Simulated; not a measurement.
# MoGd2NiO5, a composed functional +U: a self-consistent calculation at fixed positions

Program: an electronic-structure code (development build), plane waves with its own PAW datasets. The cell is a known structure type with other elements put in, at an estimated volume. It was generated, and needn't be a real material.

## Input

Lengths are in Å, energies in eV and positions fractional. Keys for the starting density, mixing and convergence are left out.

```yaml
crystal:
  lattice:
    - [0.0, 5.563779, 0.0]
    - [3.614356, 0.0, 0.0]
    - [1.807178, 2.78189, -5.479769]
  atoms:
    - { symbol: Mo, position: [0.0, 0.0, 0.0] }
    - { symbol: Gd, position: [0.7027, 0.2027, 0.5946] }
    - { symbol: Gd, position: [0.2973, 0.7973, 0.4054] }
    - { symbol: Ni, position: [0.5, 0.5, 0.0] }
    - { symbol: O, position: [0.106, 0.351, 0.298] }
    - { symbol: O, position: [0.596, 0.351, 0.298] }
    - { symbol: O, position: [0.894, 0.649, 0.702] }
    - { symbol: O, position: [0.404, 0.649, 0.702] }
    - { symbol: O, position: [0.5, 0.0, 0.0] }
kpoints:
  mp_grid: { grid: [4, 5, 4], shift: [0.0, 0.5, 0.5] }
magnetization:
  spin_polarized: false
scf:
  occupations: { method: fermi_dirac, width: 0.042 }
hamiltonian:
  pseudopotentials: { kind: paw }
  xc: { exchange: rpbe, correlation: pbe }
  hubbard:
    projectors: all-electron-ortho-atomic
    sites:
      - { species: Gd, l: f, u_eff: 2.39 }
      - { species: Mo, l: d, u_eff: 2.45 }
      - { species: Ni, l: d, u_eff: 4.15 }
basis:
  ecutwfc: 420
```

## Result

- Free energy: -32319.1039 eV per cell, -3591.0115 eV per atom (its zero depends on the PAW datasets)
- Energy extrapolated to zero smearing: -32319.0727 eV per cell
- Valence electrons: 98
- k-points at the start of the run: 40 (the crystal's symmetry wasn't imposed)
- Spin: not polarised

Electrons near each atom are the smooth valence density's integral over a sphere (radii in Å: Mo 1.40, Gd 1.40, Ni 1.38, O 0.95). The spheres may overlap, only waves up to 11 Å⁻¹ are summed, and the values aren't ionic charges.

| Atom | Electrons |
|---|---|
| Mo 1 | 11.94 |
| Gd 2 | 16.23 |
| Gd 3 | 16.23 |
| Ni 4 | 18.55 |
| O 5 | 5.69 |
| O 6 | 5.69 |
| O 7 | 5.69 |
| O 8 | 5.69 |
| O 9 | 5.86 |

Eigenvalues of the Hubbard occupation matrices (for one spin):

- Mo 1 4d: 0.12 0.13 0.15 0.96 0.97
- Gd 2 4f: 0.02 0.03 0.03 0.59 0.99 0.99 0.99
- Gd 3 4f: 0.02 0.03 0.03 0.59 0.99 0.99 0.99
- Ni 4 3d: 0.40 0.91 0.98 0.98 0.99

Long-wave Fourier components of the smooth valence density, as its integral over the cell times exp(-iG·r), in electrons:

| h k l | d, Å | Re | Im |
|---|---|---|---|
| 0 0 1 | 5.480 | 1.94 | 0.00 |
| 1 0 1 | 4.961 | -19.4 | 0.00 |
| 1 0 0 | 4.961 | -19.4 | 0.00 |
| 0 1 0 | 3.433 | -5.59 | 0.00 |
| 0 1 1 | 3.433 | -5.60 | 0.00 |
| 1 0 2 | 3.054 | 6.82 | 0.00 |
| 1 0 -1 | 3.054 | 6.82 | 0.00 |
| 1 1 1 | 3.031 | -3.98 | 0.00 |
| 1 -1 0 | 3.031 | -3.98 | 0.00 |
| 2 0 1 | 2.782 | 27.1 | 0.00 |
| 0 0 2 | 2.740 | 17.4 | 0.00 |
| 1 1 2 | 2.652 | 30.7 | 0.00 |
| 1 -1 1 | 2.652 | 30.7 | 0.00 |
| 1 1 0 | 2.652 | 30.7 | 0.00 |

A later search on this cell and these settings reached a state 1.2 meV per atom lower, so the state above isn't the ground state.
